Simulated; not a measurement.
# Mo2Te2Co2Ge2Tb2Ti2, PBE: a self-consistent calculation at fixed positions

Program: an electronic-structure code (development build), plane waves with its own PAW datasets. The cell is a stack of two films. It was generated, and needn't be a real material.

## Input

Lengths are in Å, energies in eV and positions fractional. Keys for the starting density, mixing and convergence are left out.

```yaml
crystal:
  lattice:
    - [8.600637, -0.073646, 0.087763]
    - [-0.039094, 4.676061, -0.022498]
    - [0.095261, -0.046003, 9.677467]
  atoms:
    - { symbol: Mo, position: [0.444703, 0.21363, 0.158584] }
    - { symbol: Mo, position: [0.338772, 0.69395, 0.461157] }
    - { symbol: Te, position: [0.918842, 0.170017, 0.165444] }
    - { symbol: Te, position: [0.897855, 0.684197, 0.462438] }
    - { symbol: Co, position: [0.180522, 0.18871, 0.45066] }
    - { symbol: Co, position: [0.618832, 0.698699, 0.164558] }
    - { symbol: Ge, position: [0.146209, 0.758415, 0.878839] }
    - { symbol: Ge, position: [0.615981, 0.284625, 0.884929] }
    - { symbol: Tb, position: [0.651963, 0.755131, 0.683283] }
    - { symbol: Tb, position: [0.313598, 0.22428, 0.760135] }
    - { symbol: Ti, position: [0.944171, 0.271754, 0.812437] }
    - { symbol: Ti, position: [0.828004, 0.783748, 0.968865] }
kpoints:
  mp_grid: { grid: [2, 4, 2], shift: [0.5, 0.0, 0.0] }
magnetization:
  spin_polarized: false
scf:
  occupations: { method: fermi_dirac }
  lower_state_search: "off"
hamiltonian:
  pseudopotentials: { kind: paw }
  xc: pbe
basis:
  ecutwfc: 420
```

## Result

- Free energy: -67578.1727 eV per cell, -5631.5144 eV per atom (its zero depends on the PAW datasets)
- Energy extrapolated to zero smearing: -67577.0205 eV per cell
- Valence electrons: 184
- k-points at the start of the run: 8
- Spin: not polarised

Electrons near each atom are the smooth valence density's integral over a sphere (radii in Å: Mo 1.40, Te 1.40, Co 1.39, Ge 1.40, Tb 1.40, Ti 1.40). The spheres may overlap, only waves up to 11 Å⁻¹ are summed, and the values aren't ionic charges.

| Atom | Electrons |
|---|---|
| Mo 1 | 12.03 |
| Mo 2 | 12.09 |
| Te 3 | 13.94 |
| Te 4 | 13.94 |
| Co 5 | 16.05 |
| Co 6 | 16.08 |
| Ge 7 | 12.73 |
| Ge 8 | 12.82 |
| Tb 9 | 16.83 |
| Tb 10 | 16.82 |
| Ti 11 | 10.52 |
| Ti 12 | 10.70 |

Long-wave Fourier components of the smooth valence density, as its integral over the cell times exp(-iG·r), in electrons:

| h k l | d, Å | Re | Im |
|---|---|---|---|
| 0 0 1 | 9.676 | 9.16 | 15.0 |
| 1 0 0 | 8.598 | -2.31 | 7.19 |
| 1 0 1 | 6.492 | -0.46 | 25.0 |
| 1 0 -1 | 6.365 | -12.3 | 25.4 |
| 0 0 2 | 4.838 | -5.62 | 10.3 |
| 0 1 0 | 4.675 | 2.23 | 0.93 |
| 2 0 0 | 4.299 | -9.90 | -0.41 |
| 1 0 2 | 4.253 | 46.4 | 18.8 |
| 0 1 -1 | 4.225 | 2.37 | -10.4 |
| 0 1 1 | 4.194 | 6.92 | -14.0 |
| 1 0 -2 | 4.181 | -4.56 | -32.6 |
| 1 -1 0 | 4.137 | 38.1 | -4.97 |
| 1 1 0 | 4.079 | -23.4 | -11.9 |
| 2 0 1 | 3.958 | 28.2 | -27.9 |

This state isn't known to be the ground state.
